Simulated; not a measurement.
# O4I2Bi2Ba2, r2SCAN: a self-consistent calculation at fixed positions

Program: an electronic-structure code (development build), plane waves with its own PAW datasets. The cell is a slab in vacuum. It was generated, and needn't be a real material.

## Input

Lengths are in Å, energies in eV and positions fractional. Keys for the starting density, mixing and convergence are left out.

```yaml
crystal:
  lattice:
    - [5.990973, 0.0, 0.0]
    - [0.073241, 6.15075, 0.0]
    - [0.0, 0.0, 15.622064]
  atoms:
    - { symbol: O, position: [0.99186, 0.416795, 0.15702] }
    - { symbol: O, position: [0.50216, 0.922665, 0.161829] }
    - { symbol: O, position: [0.002201, 0.928464, 0.16172] }
    - { symbol: O, position: [0.52721, 0.404955, 0.164703] }
    - { symbol: I, position: [0.775923, 0.158895, 0.391947] }
    - { symbol: I, position: [0.258413, 0.654345, 0.388713] }
    - { symbol: Bi, position: [0.757277, 0.170031, 0.100642] }
    - { symbol: Bi, position: [0.271563, 0.168914, 0.226046] }
    - { symbol: Ba, position: [0.750947, 0.672822, 0.256595] }
    - { symbol: Ba, position: [0.25789, 0.677917, 0.07044] }
kpoints:
  mp_grid: { grid: [3, 3, 1], shift: [0.0, 0.0, 0.0] }
magnetization:
  spin_polarized: false
scf:
  occupations: { method: gaussian, width: 0.0301 }
  lower_state_search: "off"
hamiltonian:
  pseudopotentials: { kind: paw }
  xc: r2scan
basis:
  ecutwfc: 500
```

## Result

- Free energy: -54087.4611 eV per cell, -5408.7461 eV per atom (its zero depends on the PAW datasets)
- Energy extrapolated to zero smearing: -54087.4611 eV per cell
- Valence electrons: 108
- k-points at the start of the run: 5
- Spin: not polarised

Electrons near each atom are the smooth valence density's integral over a sphere (radii in Å: O 0.95, I 1.40, Bi 1.40, Ba 1.40). The spheres may overlap, only waves up to 11 Å⁻¹ are summed, and the values aren't ionic charges.

| Atom | Electrons |
|---|---|
| O 1 | 5.60 |
| O 2 | 5.64 |
| O 3 | 5.61 |
| O 4 | 5.64 |
| I 5 | 15.07 |
| I 6 | 15.07 |
| Bi 7 | 12.69 |
| Bi 8 | 12.51 |
| Ba 9 | 7.38 |
| Ba 10 | 7.37 |

Long-wave Fourier components of the smooth valence density, as the integral over the cell of the density times exp(-iG·r), in electrons:

| h k l | d, Å | Re | Im |
|---|---|---|---|
| 0 0 1 | 15.622 | 8.45 | -78.2 |
| 0 0 2 | 7.811 | -16.1 | -12.7 |
| 0 1 0 | 6.151 | 5.54 | -9.73 |
| 1 0 0 | 5.990 | 0.33 | 1.41 |
| 0 1 1 | 5.723 | -4.97 | -9.55 |
| 0 1 -1 | 5.723 | 11.6 | -0.15 |
| 1 0 1 | 5.593 | -0.94 | 2.46 |
| 1 0 -1 | 5.593 | -1.15 | 1.59 |
| 0 0 3 | 5.207 | -15.3 | -27.8 |
| 0 1 2 | 4.832 | -11.3 | -1.54 |
| 0 1 -2 | 4.832 | 6.49 | 9.63 |
| 1 0 2 | 4.753 | 5.45 | 5.07 |
| 1 0 -2 | 4.753 | -1.24 | 2.45 |
| 1 1 0 | 4.317 | 23.4 | 11.5 |

This state isn't known to be the ground state.
